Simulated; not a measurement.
# Ba2Zn2F8, RPBE with spin-orbit coupling: a self-consistent calculation at fixed positions

Program: an electronic-structure code (development build), plane waves with its own PAW datasets. The cell is a known structure type with other elements put in, at an estimated volume. It was generated, and needn't be a real material.

## Input

Lengths are in Å, energies in eV and positions fractional. Keys for the starting density, mixing and convergence are left out.

```yaml
crystal:
  lattice:
    - [4.045379, 0.0, 0.0]
    - [2.02269, -7.111062, 0.0]
    - [0.0, 0.0, -5.708255]
  atoms:
    - { symbol: Ba, position: [0.85167, 0.29666, 0.4627] }
    - { symbol: Ba, position: [0.14833, 0.70334, 0.9627] }
    - { symbol: Zn, position: [0.41436, 0.17128, 0.0] }
    - { symbol: Zn, position: [0.58564, 0.82872, 0.5] }
    - { symbol: F, position: [0.30405, 0.3919, 0.195] }
    - { symbol: F, position: [0.69595, 0.6081, 0.695] }
    - { symbol: F, position: [0.33456, 0.33088, 0.7332] }
    - { symbol: F, position: [0.66544, 0.66912, 0.2332] }
    - { symbol: F, position: [0.47498, 0.05004, 0.31] }
    - { symbol: F, position: [0.52502, 0.94996, 0.81] }
    - { symbol: F, position: [0.9213, 0.1574, 0.0083] }
    - { symbol: F, position: [0.0787, 0.8426, 0.5083] }
kpoints:
  mp_grid: { grid: [5, 3, 3], shift: [0.0, 0.5, 0.0] }
magnetization:
  noncollinear: true
  spin_orbit: true
scf:
  occupations: { method: fermi_dirac }
hamiltonian:
  pseudopotentials: { kind: paw_fr }
  xc: rpbe
basis:
  ecutwfc: 420
```

## Result

- Free energy: -25073.6058 eV per cell, -2089.4672 eV per atom (its zero depends on the PAW datasets)
- Energy extrapolated to zero smearing: -25073.6058 eV per cell
- Valence electrons: 100
- k-points at the start of the run: 16
- Spin: spinor wavefunctions, with every site's spin moment under 0.01 μB

Electrons near each atom are the smooth valence density's integral over a sphere (radii in Å: Ba 1.40, Zn 1.40, F 0.96). The spheres may overlap, only waves up to 11 Å⁻¹ are summed, and the values aren't ionic charges.

| Atom | Electrons |
|---|---|
| Ba 1 | 7.41 |
| Ba 2 | 7.41 |
| Zn 3 | 12.18 |
| Zn 4 | 12.18 |
| F 5 | 6.78 |
| F 6 | 6.78 |
| F 7 | 6.78 |
| F 8 | 6.78 |
| F 9 | 6.78 |
| F 10 | 6.78 |
| F 11 | 6.76 |
| F 12 | 6.76 |

Long-wave Fourier components of the smooth valence density, as its integral over the cell times exp(-iG·r), in electrons:

| h k l | d, Å | Re | Im |
|---|---|---|---|
| 0 1 0 | 7.111 | 9.01 | 0.00 |
| 0 1 1 | 4.452 | -3.29 | -17.2 |
| 0 1 -1 | 4.452 | 3.29 | -17.2 |
| 1 0 0 | 3.891 | -21.7 | 0.00 |
| 1 1 0 | 3.891 | -21.7 | 0.00 |
| 0 2 0 | 3.555 | -16.5 | 0.00 |
| 1 0 1 | 3.215 | -0.26 | -11.5 |
| 1 0 -1 | 3.215 | 0.26 | -11.5 |
| 1 1 1 | 3.215 | 0.26 | 11.5 |
| 1 1 -1 | 3.215 | -0.26 | 11.5 |
| 1 2 0 | 3.077 | 5.69 | 0.00 |
| 1 -1 0 | 3.077 | 5.69 | 0.00 |
| 0 2 1 | 3.018 | -4.91 | -23.0 |
| 0 2 -1 | 3.018 | 4.91 | -23.0 |

This state isn't known to be the ground state.
